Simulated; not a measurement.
# In2O2, PBE: a self-consistent calculation at fixed positions

Program: an electronic-structure code (development build), plane waves with its own PAW datasets. The cell is a known structure type with other elements put in, then strained and with its atoms displaced. It was generated, and needn't be a real material.

## Input

Lengths are in Å, energies in eV and positions fractional. Keys for the starting density, mixing and convergence are left out.

```yaml
crystal:
  lattice:
    - [1.747643, 2.959594, -0.009238]
    - [-1.595417, 2.871706, 0.024179]
    - [-0.114916, -1.927201, 6.57195]
  atoms:
    - { symbol: In, position: [0.044459, 0.032274, 0.024269] }
    - { symbol: O, position: [0.132648, 0.078007, 0.34034] }
    - { symbol: O, position: [0.88297, 0.877325, 0.684562] }
    - { symbol: In, position: [0.557097, 0.507808, 0.502348] }
kpoints:
  mp_grid: { grid: [6, 6, 3], shift: [0.0, 0.5, 0.0] }
magnetization:
  spin_polarized: false
scf:
  occupations: { method: gaussian, width: 0.0318 }
  lower_state_search: "off"
hamiltonian:
  pseudopotentials: { kind: paw }
  xc: pbe
basis:
  ecutwfc: 420
```

## Result

- Free energy: -12329.8978 eV per cell, -3082.4744 eV per atom (its zero depends on the PAW datasets)
- Energy extrapolated to zero smearing: -12329.8978 eV per cell
- Valence electrons: 38
- k-points at the start of the run: 54
- Spin: not polarised

Electrons near each atom are the smooth valence density's integral over a sphere (radii in Å: In 1.40, O 0.95). The spheres may overlap, only waves up to 11 Å⁻¹ are summed, and the values aren't ionic charges.

| Atom | Electrons |
|---|---|
| In 1 | 11.43 |
| O 2 | 5.71 |
| O 3 | 5.63 |
| In 4 | 11.61 |

Long-wave Fourier components of the smooth valence density, as its integral over the cell times exp(-iG·r), in electrons:

| h k l | d, Å | Re | Im |
|---|---|---|---|
| 0 0 1 | 6.576 | -5.38 | -1.09 |
| 0 0 2 | 3.288 | 10.6 | -1.89 |
| 1 0 0 | 2.925 | 6.41 | 0.22 |
| 1 1 -1 | 2.879 | 7.01 | 1.59 |
| 1 0 -1 | 2.851 | 16.4 | -3.24 |
| 0 1 0 | 2.813 | 6.69 | -0.14 |
| 1 1 0 | 2.798 | 14.0 | -5.95 |
| 0 1 -1 | 2.709 | 14.8 | -0.32 |
| 1 0 1 | 2.525 | 4.25 | -4.07 |
| 1 1 -2 | 2.502 | 5.21 | -5.22 |
| 0 1 1 | 2.478 | 5.14 | -3.02 |
| 1 0 -2 | 2.387 | -7.04 | 1.32 |
| 1 1 1 | 2.350 | -7.67 | -1.18 |
| 0 1 -2 | 2.280 | -6.52 | -1.28 |

This state isn't known to be the ground state.
